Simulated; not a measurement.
# S2F2Er2, r2SCAN with spin-orbit coupling: a self-consistent calculation at fixed positions

Program: an electronic-structure code (development build), plane waves with its own PAW datasets. The cell is a known structure type with other elements put in, at an estimated volume. It was generated, and needn't be a real material.

## Input

Lengths are in Å, energies in eV and positions fractional. Keys for the starting density, mixing and convergence are left out.

```yaml
crystal:
  lattice:
    - [3.740321, 0.0, 0.0]
    - [0.0, 3.740321, 0.0]
    - [0.0, 0.0, 6.692965]
  atoms:
    - { symbol: S, position: [0.25, 0.25, 0.645] }
    - { symbol: S, position: [0.75, 0.75, 0.355] }
    - { symbol: F, position: [0.75, 0.25, 0.0] }
    - { symbol: F, position: [0.25, 0.75, 0.0] }
    - { symbol: Er, position: [0.25, 0.25, 0.2295], spin: 3, spin_axis: [1.0, 0.0, 0.0] }
    - { symbol: Er, position: [0.75, 0.75, 0.7705], spin: 3, spin_axis: [1.0, 0.0, 0.0] }
kpoints:
  mp_grid: { grid: [5, 5, 3], shift: [0.0, 0.0, 0.5] }
magnetization:
  noncollinear: true
  spin_orbit: true
scf:
  occupations: { method: fermi_dirac, width: 0.0195 }
hamiltonian:
  pseudopotentials: { kind: paw_fr }
  xc: r2scan
basis:
  ecutwfc: 500
```

## Result

- Free energy: -27598.9175 eV per cell, -4599.8196 eV per atom (its zero depends on the PAW datasets)
- Energy extrapolated to zero smearing: -27598.9175 eV per cell
- Valence electrons: 70
- k-points at the start of the run: 18
- Spin: spinor wavefunctions
- Total spin moment of the cell: about (5.9, 0.0, 0.0) μB

Electrons near each atom are the smooth valence density's integral over a sphere (radii in Å: S 1.32, F 0.96, Er 1.40). The spheres may overlap, only waves up to 11 Å⁻¹ are summed, and the values aren't ionic charges. The spin moments are the program's own, under a smooth weight round each atom that overlaps its neighbours', so an atom can show some of a neighbour's spin and they needn't add up to the total.

| Atom | Electrons | Spin moment (x, y, z), μB |
|---|---|---|
| S 1 | 5.52 | 0.01, 0.00, 0.00 |
| S 2 | 5.52 | 0.01, 0.00, 0.00 |
| F 3 | 6.78 | 0.04, 0.00, 0.00 |
| F 4 | 6.78 | 0.04, 0.00, 0.00 |
| Er 5 | 19.76 | 2.83, 0.00, 0.00 |
| Er 6 | 19.76 | 2.83, 0.00, 0.00 |

Long-wave Fourier components of the smooth valence density, as its integral over the cell times exp(-iG·r), in electrons:

| h k l | d, Å | Re | Im |
|---|---|---|---|
| 0 0 1 | 6.693 | 12.0 | 0.00 |
| 0 0 2 | 3.346 | -19.8 | 0.00 |
| 0 1 1 | 3.265 | -25.0 | 0.00 |
| 0 1 -1 | 3.265 | 25.0 | 0.00 |
| 1 0 1 | 3.265 | -25.0 | 0.00 |
| 1 0 -1 | 3.265 | 25.0 | 0.00 |
| 1 1 0 | 2.645 | -20.3 | 0.00 |
| 1 -1 0 | 2.645 | 20.3 | 0.00 |
| 0 1 2 | 2.494 | -9.87 | 0.00 |
| 0 1 -2 | 2.494 | 9.87 | 0.00 |
| 1 0 2 | 2.494 | -9.86 | 0.00 |
| 1 0 -2 | 2.494 | 9.86 | 0.00 |
| 1 1 1 | 2.460 | 8.68 | 0.00 |
| 1 1 -1 | 2.460 | 8.68 | 0.00 |

A later search on this cell and these settings reached a state 110 meV per atom lower, so the state above isn't the ground state. An open f shell has many self-consistent states, and a run often ends in a higher one.
